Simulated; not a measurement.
# AlPO4, HSE06: a self-consistent calculation at fixed positions

Program: an electronic-structure code (development build), plane waves with its own PAW datasets. The cell matches entry 1544552 of the Crystallography Open Database, at 0.994 times its volume per atom.

## Input

Lengths are in Å, energies in eV and positions fractional. Keys for the starting density, mixing and convergence are left out.

```yaml
crystal:
  lattice:
    - [3.829901, 0.0, 0.0]
    - [0.0, 2.500712, 0.0]
    - [0.182704, 0.0, 4.023342]
  atoms:
    - { symbol: Al, position: [0.0, 0.0, 0.0] }
    - { symbol: P, position: [0.5, 0.5, 0.5] }
    - { symbol: O, position: [0.69, 0.0, 0.33] }
    - { symbol: O, position: [0.31, 0.0, 0.67] }
    - { symbol: O, position: [0.774, 0.5, 0.814] }
    - { symbol: O, position: [0.226, 0.5, 0.186] }
kpoints:
  mp_grid: { grid: [3, 5, 3], shift: [0, 0, 0] }
magnetization:
  spin_polarized: false
scf:
  occupations: { method: fermi_dirac }
hamiltonian:
  pseudopotentials: { kind: paw }
  xc: hse06
basis:
  ecutwfc: 420
```

## Result

The hybrid ran on the mesh above. Its free energy and density were then corrected to a 5×7×5 mesh, by adding the change that a PBE run showed between the two meshes.

- Free energy: -3564.1164 eV per cell, -594.0194 eV per atom (its zero depends on the PAW datasets)
- Valence electrons: 32
- k-points at the start of the run: 15
- Spin: not polarised

Electrons near each atom are the smooth valence density's integral over a sphere (radii in Å: Al 1.40, P 1.39, O 0.95). The spheres may overlap, only waves up to 11 Å⁻¹ are summed, and the values aren't ionic charges.

| Atom | Electrons |
|---|---|
| Al 1 | 6.89 |
| P 2 | 10.88 |
| O 3 | 6.33 |
| O 4 | 6.33 |
| O 5 | 6.18 |
| O 6 | 6.18 |

Long-wave Fourier components of the smooth valence density, as its integral over the cell times exp(-iG·r), in electrons:

| h k l | d, Å | Re | Im |
|---|---|---|---|
| 0 0 1 | 4.023 | -2.18 | 0.00 |
| 1 0 0 | 3.826 | -3.44 | 0.00 |
| 1 0 1 | 2.837 | 2.77 | 0.00 |
| 1 0 -1 | 2.712 | 4.44 | 0.00 |
| 0 1 0 | 2.501 | -0.69 | 0.00 |
| 0 1 1 | 2.124 | -5.47 | 0.00 |
| 0 1 -1 | 2.124 | -5.47 | 0.00 |
| 1 1 0 | 2.093 | -3.04 | 0.00 |
| 1 -1 0 | 2.093 | -3.04 | 0.00 |
| 0 0 2 | 2.012 | -7.40 | 0.00 |
| 2 0 0 | 1.913 | -9.69 | 0.00 |
| 1 1 1 | 1.876 | 10.4 | 0.00 |
| 1 -1 1 | 1.876 | 10.4 | 0.00 |
| 1 1 -1 | 1.838 | -9.28 | 0.00 |

This state isn't known to be the ground state.
